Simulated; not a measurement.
# Sn2Au2Mg2Sb, a composed functional: a self-consistent calculation at fixed positions

Program: an electronic-structure code (development build), plane waves with its own PAW datasets. The cell is a crystal's, with a point defect. It was generated, and needn't be a real material.

## Input

Lengths are in Å, energies in eV and positions fractional. Keys for the starting density, mixing and convergence are left out.

```yaml
crystal:
  lattice:
    - [-3.520012, -0.037392, 3.217948]
    - [3.662461, 0.163023, 3.360398]
    - [0.200415, 6.956318, 0.12563]
  atoms:
    - { symbol: Sn, position: [0.000174, 0.021025, 0.99188] }
    - { symbol: Sn, position: [0.501719, 0.511963, 0.468454] }
    - { symbol: Au, position: [0.048183, 0.487246, 0.230188] }
    - { symbol: Au, position: [0.490603, 0.035212, 0.721774] }
    - { symbol: Mg, position: [0.992917, 0.971947, 0.540218] }
    - { symbol: Mg, position: [0.509284, 0.520909, 0.00535] }
    - { symbol: Sb, position: [0.943254, 0.527278, 0.820358] }
kpoints:
  mp_grid: { grid: [4, 4, 3], shift: [0.5, 0.5, 0.5] }
magnetization:
  spin_polarized: false
scf:
  occupations: { method: cold, width: 0.1407 }
  lower_state_search: "off"
hamiltonian:
  pseudopotentials: { kind: paw }
  xc: { exchange: r2scan, correlation: pbe }
basis:
  ecutwfc: 500
```

## Result

- Free energy: -48750.5784 eV per cell, -6964.3683 eV per atom (its zero depends on the PAW datasets)
- Energy extrapolated to zero smearing: -48750.5773 eV per cell
- Valence electrons: 101
- k-points at the start of the run: 24
- Spin: not polarised

Electrons near each atom are the smooth valence density's integral over a sphere (radii in Å: Sn 1.40, Au 1.40, Mg 1.40, Sb 1.40). The spheres may overlap, only waves up to 11 Å⁻¹ are summed, and the values aren't ionic charges.

| Atom | Electrons |
|---|---|
| Sn 1 | 12.27 |
| Sn 2 | 12.16 |
| Au 3 | 17.91 |
| Au 4 | 17.89 |
| Mg 5 | 8.82 |
| Mg 6 | 9.06 |
| Sb 7 | 13.36 |

Long-wave Fourier components of the smooth valence density, as its integral over the cell times exp(-iG·r), in electrons:

| h k l | d, Å | Re | Im |
|---|---|---|---|
| 0 0 1 | 6.945 | 5.30 | 12.1 |
| 0 1 0 | 4.944 | -12.3 | -0.70 |
| 1 0 0 | 4.751 | 10.3 | -0.46 |
| 0 1 1 | 4.157 | -4.28 | 22.2 |
| 1 0 -1 | 3.942 | 19.5 | 14.9 |
| 0 1 -1 | 3.909 | -4.68 | -23.9 |
| 1 0 1 | 3.901 | 5.82 | -12.3 |
| 1 -1 0 | 3.585 | -0.56 | -2.48 |
| 0 0 2 | 3.472 | 0.01 | 0.15 |
| 1 1 0 | 3.286 | -2.60 | 1.38 |
| 1 -1 -1 | 3.260 | -15.2 | 8.58 |
| 1 -1 1 | 3.116 | 10.1 | -5.95 |
| 1 1 1 | 3.011 | -0.94 | -11.6 |
| 0 1 2 | 2.932 | 3.91 | -9.15 |

This state isn't known to be the ground state.
